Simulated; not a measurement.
# B2N3Ce3Ni2, PBE: a self-consistent calculation at fixed positions

Program: an electronic-structure code (development build), plane waves with its own PAW datasets. The cell is strained, with displaced atoms. It was generated, and needn't be a real material.

## Input

Lengths are in Å, energies in eV and positions fractional. Keys for the starting density, mixing and convergence are left out.

```yaml
crystal:
  lattice:
    - [-0.034579, 3.606616, 0.031453]
    - [3.611618, -0.034579, -0.007818]
    - [1.810656, 1.69696, -10.485497]
  atoms:
    - { symbol: B, position: [0.205451, 0.189912, 0.60756] }
    - { symbol: B, position: [0.803677, 0.800954, 0.405211] }
    - { symbol: "N", position: [0.115929, 0.1065, 0.768251] }
    - { symbol: "N", position: [0.877247, 0.880689, 0.223256] }
    - { symbol: Ce, position: [0.389065, 0.375862, 0.2568] }
    - { symbol: Ce, position: [0.634367, 0.614267, 0.748089] }
    - { symbol: "N", position: [0.478355, 0.523948, 0.990842] }
    - { symbol: Ce, position: [0.96696, 0.02172, 0.001226] }
    - { symbol: Ni, position: [0.241691, 0.738973, 0.506574] }
    - { symbol: Ni, position: [0.750767, 0.259697, 0.499344] }
kpoints:
  mp_grid: { grid: [5, 5, 2], shift: [0.0, 0.5, 0.5] }
magnetization:
  spin_polarized: false
scf:
  occupations: { method: fermi_dirac }
  lower_state_search: "off"
hamiltonian:
  pseudopotentials: { kind: paw }
  xc: pbe
basis:
  ecutwfc: 420
```

## Result

- Free energy: -32880.0151 eV per cell, -3288.0015 eV per atom (its zero depends on the PAW datasets)
- Energy extrapolated to zero smearing: -32879.7917 eV per cell
- Valence electrons: 93
- k-points at the start of the run: 25
- Spin: not polarised

Electrons near each atom are the smooth valence density's integral over a sphere (radii in Å: B 1.15, N 1.02, Ce 1.40, Ni 1.38). The spheres may overlap, only waves up to 11 Å⁻¹ are summed, and the values aren't ionic charges.

| Atom | Electrons |
|---|---|
| B 1 | 3.01 |
| B 2 | 2.86 |
| N 3 | 4.87 |
| N 4 | 4.81 |
| Ce 5 | 9.38 |
| Ce 6 | 9.42 |
| N 7 | 4.73 |
| Ce 8 | 9.44 |
| Ni 9 | 18.17 |
| Ni 10 | 18.17 |

Long-wave Fourier components of the smooth valence density, as its integral over the cell times exp(-iG·r), in electrons:

| h k l | d, Å | Re | Im |
|---|---|---|---|
| 0 0 1 | 10.496 | -23.0 | 1.08 |
| 0 0 2 | 5.248 | 21.4 | -0.85 |
| 1 0 0 | 3.564 | 0.98 | 1.43 |
| 0 1 1 | 3.561 | 2.16 | -0.25 |
| 0 1 0 | 3.556 | -1.55 | -0.21 |
| 1 0 1 | 3.544 | 0.93 | 1.32 |
| 0 0 3 | 3.499 | -20.5 | 1.73 |
| 1 0 -1 | 3.228 | 0.73 | 0.32 |
| 0 1 2 | 3.214 | 2.46 | -0.87 |
| 0 1 -1 | 3.204 | 4.78 | 0.28 |
| 1 0 2 | 3.183 | 2.50 | -0.75 |
| 1 0 -2 | 2.759 | 4.36 | 0.99 |
| 0 1 3 | 2.743 | 1.80 | -1.68 |
| 0 1 -2 | 2.732 | -0.40 | 0.91 |

This state isn't known to be the ground state.
